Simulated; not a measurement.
# ZnAl2Se4, PBE: a self-consistent calculation at fixed positions

Program: an electronic-structure code (development build), plane waves with its own PAW datasets. The cell is strained, with displaced atoms. It was generated, and needn't be a real material.

## Input

Lengths are in Å, energies in eV and positions fractional. Keys for the starting density, mixing and convergence are left out.

```yaml
crystal:
  lattice:
    - [0.002776, 5.64636, 0.001599]
    - [5.630643, 0.002776, 0.008384]
    - [2.808406, 2.822984, -5.568731]
  atoms:
    - { symbol: Zn, position: [0.021464, 0.970483, 0.008481] }
    - { symbol: Al, position: [0.73756, 0.239377, 0.481164] }
    - { symbol: Se, position: [0.402017, 0.36556, 0.707338] }
    - { symbol: Se, position: [0.667567, 0.094088, 0.286598] }
    - { symbol: Se, position: [0.853785, 0.934014, 0.726867] }
    - { symbol: Se, position: [0.154946, 0.675461, 0.27232] }
    - { symbol: Al, position: [0.462016, 0.540798, 0.00394] }
kpoints:
  mp_grid: { grid: [4, 4, 3], shift: [0.0, 0.0, 0.5] }
magnetization:
  spin_polarized: false
scf:
  occupations: { method: fermi_dirac }
  lower_state_search: "off"
hamiltonian:
  pseudopotentials: { kind: paw }
  xc: pbe
basis:
  ecutwfc: 420
```

## Result

- Free energy: -26272.8107 eV per cell, -3753.2587 eV per atom (its zero depends on the PAW datasets)
- Energy extrapolated to zero smearing: -26272.8106 eV per cell
- Valence electrons: 82
- k-points at the start of the run: 26
- Spin: not polarised

Electrons near each atom are the smooth valence density's integral over a sphere (radii in Å: Zn 1.40, Al 1.40, Se 1.40). The spheres may overlap, only waves up to 11 Å⁻¹ are summed, and the values aren't ionic charges.

| Atom | Electrons |
|---|---|
| Zn 1 | 11.34 |
| Al 2 | 3.07 |
| Se 3 | 15.13 |
| Se 4 | 15.27 |
| Se 5 | 15.20 |
| Se 6 | 15.09 |
| Al 7 | 1.84 |

Long-wave Fourier components of the smooth valence density, as its integral over the cell times exp(-iG·r), in electrons:

| h k l | d, Å | Re | Im |
|---|---|---|---|
| 0 0 1 | 5.574 | -0.56 | -0.86 |
| 1 0 0 | 5.038 | 6.59 | 3.43 |
| 1 0 1 | 5.036 | 8.39 | -7.99 |
| 0 1 0 | 5.032 | 17.5 | 0.56 |
| 0 1 1 | 5.020 | 16.4 | 3.92 |
| 1 1 1 | 3.989 | 6.46 | -12.7 |
| 1 -1 0 | 3.985 | 8.20 | 4.78 |
| 1 1 0 | 3.248 | 20.3 | 44.6 |
| 1 -1 1 | 3.244 | 9.34 | 38.0 |
| 1 1 2 | 3.240 | 1.31 | -40.3 |
| 1 -1 -1 | 3.239 | 8.40 | -45.1 |
| 0 1 -1 | 3.106 | -0.44 | 5.33 |
| 1 0 -1 | 3.105 | 12.2 | 1.06 |
| 1 0 2 | 3.103 | 5.30 | -2.60 |

This state isn't known to be the ground state.
